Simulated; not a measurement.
# LiSb2Ni2, PBEsol: a self-consistent calculation at fixed positions

Program: an electronic-structure code (development build), plane waves with its own PAW datasets. The cell is a known structure type with other elements put in, then strained and with its atoms displaced. It was generated, and needn't be a real material.

## Input

Lengths are in Å, energies in eV and positions fractional. Keys for the starting density, mixing and convergence are left out.

```yaml
crystal:
  lattice:
    - [0.039883, 3.86638, -0.005558]
    - [4.355541, 0.039883, -0.075985]
    - [2.290594, 1.959926, -5.121486]
  atoms:
    - { symbol: Li, position: [0.991368, 0.944594, 0.05193] }
    - { symbol: Sb, position: [0.398453, 0.405674, 0.22934] }
    - { symbol: Sb, position: [0.652853, 0.607662, 0.771361] }
    - { symbol: Ni, position: [0.708999, 0.247338, 0.505397] }
    - { symbol: Ni, position: [0.256836, 0.748964, 0.473558] }
kpoints:
  mp_grid: { grid: [5, 5, 4], shift: [0.0, 0.0, 0.0] }
magnetization:
  spin_polarized: true
scf:
  occupations: { method: fermi_dirac }
hamiltonian:
  pseudopotentials: { kind: paw }
  xc: pbesol
basis:
  ecutwfc: 420
```

## Result

- Free energy: -24628.1739 eV per cell, -4925.6348 eV per atom (its zero depends on the PAW datasets)
- Energy extrapolated to zero smearing: -24628.1212 eV per cell
- Valence electrons: 69
- k-points at the start of the run: 51
- Spin: collinear, with every site's spin moment under 0.01 μB

Electrons near each atom are the smooth valence density's integral over a sphere (radii in Å: Li 1.40, Sb 1.40, Ni 1.38). The spheres may overlap, only waves up to 11 Å⁻¹ are summed, and the values aren't ionic charges.

| Atom | Electrons |
|---|---|
| Li 1 | 2.57 |
| Sb 2 | 13.73 |
| Sb 3 | 13.60 |
| Ni 4 | 17.90 |
| Ni 5 | 17.89 |

Long-wave Fourier components of the smooth valence density, as its integral over the cell times exp(-iG·r), in electrons:

| h k l | d, Å | Re | Im |
|---|---|---|---|
| 0 0 1 | 5.078 | -26.8 | -2.91 |
| 0 1 1 | 4.054 | -10.1 | 0.94 |
| 0 1 0 | 3.950 | -15.2 | 1.47 |
| 1 0 1 | 3.616 | -12.7 | 2.37 |
| 1 0 0 | 3.610 | -16.4 | 1.90 |
| 1 1 1 | 2.919 | -7.65 | -8.40 |
| 1 -1 0 | 2.863 | -7.86 | -5.08 |
| 0 1 2 | 2.720 | 6.81 | -1.72 |
| 0 1 -1 | 2.627 | 6.22 | 0.91 |
| 1 1 2 | 2.559 | 27.7 | 5.44 |
| 1 0 2 | 2.550 | 9.78 | -1.91 |
| 1 0 -1 | 2.544 | 16.9 | -0.64 |
| 0 0 2 | 2.539 | 10.7 | 2.26 |
| 1 -1 -1 | 2.518 | 25.2 | 0.84 |

This state isn't known to be the ground state.
